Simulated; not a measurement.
# Pb2CoTeO5I, PBE: a self-consistent calculation at fixed positions

Program: an electronic-structure code (development build), plane waves with its own PAW datasets. The cell is a crystal's, with a point defect. It was generated, and needn't be a real material.

## Input

Lengths are in Å, energies in eV and positions fractional. Keys for the starting density, mixing and convergence are left out.

```yaml
crystal:
  lattice:
    - [-3.111446, 3.12482, 4.429938]
    - [3.134847, -3.132802, 4.452136]
    - [3.128465, 3.149821, -4.435583]
  atoms:
    - { symbol: Pb, position: [0.248516, 0.752506, 0.478187] }
    - { symbol: Pb, position: [0.763373, 0.283475, 0.517325] }
    - { symbol: Co, position: [0.006053, 0.001477, 0.012421] }
    - { symbol: Te, position: [0.524698, 0.50773, 0.013922] }
    - { symbol: O, position: [0.250047, 0.280872, 0.502834] }
    - { symbol: O, position: [0.273759, 0.738891, 0.027104] }
    - { symbol: I, position: [0.730855, 0.740335, 0.493305] }
    - { symbol: O, position: [0.752751, 0.246284, 0.016094] }
    - { symbol: O, position: [0.252668, 0.247214, 0.985357] }
    - { symbol: O, position: [0.747372, 0.758047, 0.01109] }
kpoints:
  mp_grid: { grid: [4, 4, 4], shift: [0.0, 0.0, 0.5] }
magnetization:
  spin_polarized: false
scf:
  occupations: { method: fermi_dirac }
  lower_state_search: "off"
hamiltonian:
  pseudopotentials: { kind: paw }
  xc: pbe
total_charge: -2
basis:
  ecutwfc: 420
```

## Result

- Free energy: -46234.1169 eV per cell, -4623.4117 eV per atom (its zero depends on the PAW datasets)
- Energy extrapolated to zero smearing: -46234.0276 eV per cell
- Valence electrons: 110
- k-points at the start of the run: 32
- Spin: not polarised

Electrons near each atom are the smooth valence density's integral over a sphere (radii in Å: Pb 1.40, Co 1.39, Te 1.40, O 0.95, I 1.40). The spheres may overlap, only waves up to 11 Å⁻¹ are summed, and the values aren't ionic charges.

| Atom | Electrons |
|---|---|
| Pb 1 | 11.86 |
| Pb 2 | 11.86 |
| Co 3 | 16.56 |
| Te 4 | 14.77 |
| O 5 | 5.52 |
| O 6 | 5.57 |
| I 7 | 15.91 |
| O 8 | 5.56 |
| O 9 | 5.53 |
| O 10 | 5.57 |

Long-wave Fourier components of the smooth valence density, as its integral over the cell times exp(-iG·r), in electrons:

| h k l | d, Å | Re | Im |
|---|---|---|---|
| 0 1 0 | 5.131 | -1.50 | 9.04 |
| 0 1 -1 | 5.129 | 1.87 | -7.91 |
| 1 0 0 | 5.120 | 0.95 | 9.57 |
| 1 0 -1 | 5.106 | 3.57 | -6.89 |
| 0 0 1 | 4.445 | 9.42 | -4.21 |
| 1 1 -1 | 4.441 | 24.8 | 4.56 |
| 1 -1 0 | 4.421 | 24.9 | 0.15 |
| 1 1 0 | 3.146 | 22.5 | -6.00 |
| 0 2 -1 | 3.141 | 34.0 | -5.50 |
| 1 1 -2 | 3.138 | 22.3 | 0.60 |
| 1 -1 1 | 3.137 | 22.9 | -1.02 |
| 1 -1 -1 | 3.132 | 22.5 | 0.18 |
| 2 0 -1 | 3.125 | 34.0 | -0.93 |
| 1 2 -1 | 2.682 | 1.83 | 6.30 |

This state isn't known to be the ground state.
